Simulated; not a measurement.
# Cu2Se4, a composed functional: a self-consistent calculation at fixed positions

Program: an electronic-structure code (development build), plane waves with its own PAW datasets. The cell matches entry 1537329 of the Crystallography Open Database, at 1.037 times its volume per atom.

## Input

Lengths are in Å, energies in eV and positions fractional. Keys for the starting density, mixing and convergence are left out.

```yaml
crystal:
  lattice:
    - [5.16469746, 0.0, 0.0]
    - [0.0, 6.36807298, 0.0]
    - [0.0, 0.0, 3.85808872]
  atoms:
    - { symbol: Cu, position: [0.0, 0.0, 0.0] }
    - { symbol: Cu, position: [0.5, 0.5, 0.5] }
    - { symbol: Se, position: [0.176, 0.387, 0.0] }
    - { symbol: Se, position: [0.824, 0.613, 0.0] }
    - { symbol: Se, position: [0.676, 0.113, 0.5] }
    - { symbol: Se, position: [0.324, 0.887, 0.5] }
kpoints:
  mp_grid: { grid: [4, 3, 5], shift: [0.0, 0.0, 0.5] }
magnetization:
  spin_polarized: false
scf:
  occupations: { method: fermi_dirac }
  lower_state_search: "off"
hamiltonian:
  pseudopotentials: { kind: paw }
  xc: { exchange: r2scan, correlation: pbe }
basis:
  ecutwfc: 500
```

## Result

- Free energy: -35172.3848 eV per cell, -5862.0641 eV per atom (its zero depends on the PAW datasets)
- Energy extrapolated to zero smearing: -35172.3286 eV per cell
- Valence electrons: 102
- k-points at the start of the run: 18
- Spin: not polarised

Electrons near each atom are the smooth valence density's integral over a sphere (radii in Å: Cu 1.40, Se 1.40). The spheres may overlap, only waves up to 11 Å⁻¹ are summed, and the values aren't ionic charges.

| Atom | Electrons |
|---|---|
| Cu 1 | 18.29 |
| Cu 2 | 18.29 |
| Se 3 | 15.04 |
| Se 4 | 15.04 |
| Se 5 | 15.04 |
| Se 6 | 15.04 |

Long-wave Fourier components of the smooth valence density, as its integral over the cell times exp(-iG·r), in electrons:

| h k l | d, Å | Re | Im |
|---|---|---|---|
| 1 1 0 | 4.011 | 15.2 | 0.00 |
| 1 -1 0 | 4.011 | 15.2 | 0.00 |
| 0 1 1 | 3.300 | -4.46 | 0.00 |
| 0 1 -1 | 3.300 | -4.46 | 0.00 |
| 0 2 0 | 3.184 | 36.6 | 0.00 |
| 1 0 1 | 3.091 | 49.2 | 0.00 |
| 1 0 -1 | 3.091 | 49.2 | 0.00 |
| 1 1 1 | 2.781 | -23.9 | 0.00 |
| 1 1 -1 | 2.781 | -23.9 | 0.00 |
| 1 -1 1 | 2.781 | 23.9 | 0.00 |
| 1 -1 -1 | 2.781 | 23.9 | 0.00 |
| 1 2 0 | 2.710 | 35.8 | 0.00 |
| 1 -2 0 | 2.710 | -35.8 | 0.00 |
| 2 0 0 | 2.582 | 3.47 | 0.00 |

This state isn't known to be the ground state.
